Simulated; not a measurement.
# Rb4Se6Ge2, a composed functional: a self-consistent calculation at fixed positions

Program: an electronic-structure code (development build), plane waves with its own PAW datasets. The cell matches entry 8104146 of the Crystallography Open Database, at 1.042 times its volume per atom.

## Input

Lengths are in Å, energies in eV and positions fractional. Keys for the starting density, mixing and convergence are left out.

```yaml
crystal:
  lattice:
    - [7.03932763, 3.61624227, 0.0]
    - [7.03932763, -3.61624227, 0.0]
    - [5.72076042, 0.0, -8.35183143]
  atoms:
    - { symbol: Rb, position: [0.8099, 0.8099, 0.8179] }
    - { symbol: Rb, position: [0.1901, 0.1901, 0.1821] }
    - { symbol: Se, position: [0.1117, 0.1117, 0.5922] }
    - { symbol: Se, position: [0.8883, 0.8883, 0.4078] }
    - { symbol: Ge, position: [0.1197, 0.1197, 0.8146] }
    - { symbol: Ge, position: [0.8803, 0.8803, 0.1854] }
    - { symbol: Se, position: [0.2864, 0.7136, 0.0] }
    - { symbol: Se, position: [0.7136, 0.2864, 0.0] }
    - { symbol: Rb, position: [0.586, 0.586, 0.6309] }
    - { symbol: Rb, position: [0.414, 0.414, 0.3691] }
    - { symbol: Se, position: [0.2984, 0.2984, 0.7752] }
    - { symbol: Se, position: [0.7016, 0.7016, 0.2248] }
kpoints:
  mp_grid: { grid: [3, 3, 2], shift: [0.5, 0.5, 0.0] }
magnetization:
  spin_polarized: false
scf:
  occupations: { method: fermi_dirac }
  lower_state_search: "off"
hamiltonian:
  pseudopotentials: { kind: paw }
  xc: { exchange: { rpbe: 0.72, b88: 0.28 }, correlation: pbesol }
basis:
  ecutwfc: 420
```

## Result

- Free energy: -54655.2539 eV per cell, -4554.6045 eV per atom (its zero depends on the PAW datasets)
- Energy extrapolated to zero smearing: -54655.2505 eV per cell
- Valence electrons: 160
- k-points at the start of the run: 8
- Spin: not polarised

Electrons near each atom are the smooth valence density's integral over a sphere (radii in Å: Rb 1.40, Se 1.40, Ge 1.40). The spheres may overlap, only waves up to 11 Å⁻¹ are summed, and the values aren't ionic charges.

| Atom | Electrons |
|---|---|
| Rb 1 | 7.44 |
| Rb 2 | 7.44 |
| Se 3 | 15.02 |
| Se 4 | 15.02 |
| Ge 5 | 12.92 |
| Ge 6 | 12.92 |
| Se 7 | 14.93 |
| Se 8 | 14.93 |
| Rb 9 | 7.46 |
| Rb 10 | 7.46 |
| Se 11 | 15.06 |
| Se 12 | 15.06 |

Long-wave Fourier components of the smooth valence density, as its integral over the cell times exp(-iG·r), in electrons:

| h k l | d, Å | Re | Im |
|---|---|---|---|
| 0 0 1 | 8.352 | 15.8 | 0.00 |
| 1 1 1 | 6.953 | 36.0 | 0.00 |
| 0 1 0 | 6.139 | 18.1 | 0.00 |
| 1 0 0 | 6.139 | 18.1 | 0.00 |
| 0 1 1 | 5.851 | 26.9 | 0.00 |
| 1 0 1 | 5.851 | 26.9 | 0.00 |
| 1 1 0 | 5.808 | 7.77 | 0.00 |
| 1 1 2 | 4.976 | 24.5 | 0.00 |
| 0 1 -1 | 4.364 | -42.9 | 0.00 |
| 1 0 -1 | 4.364 | -42.9 | 0.00 |
| 0 0 2 | 4.176 | -11.9 | 0.00 |
| 0 1 2 | 4.063 | -2.61 | 0.00 |
| 1 0 2 | 4.063 | -2.61 | 0.00 |
| 1 2 1 | 3.916 | 6.51 | 0.00 |

This state isn't known to be the ground state.
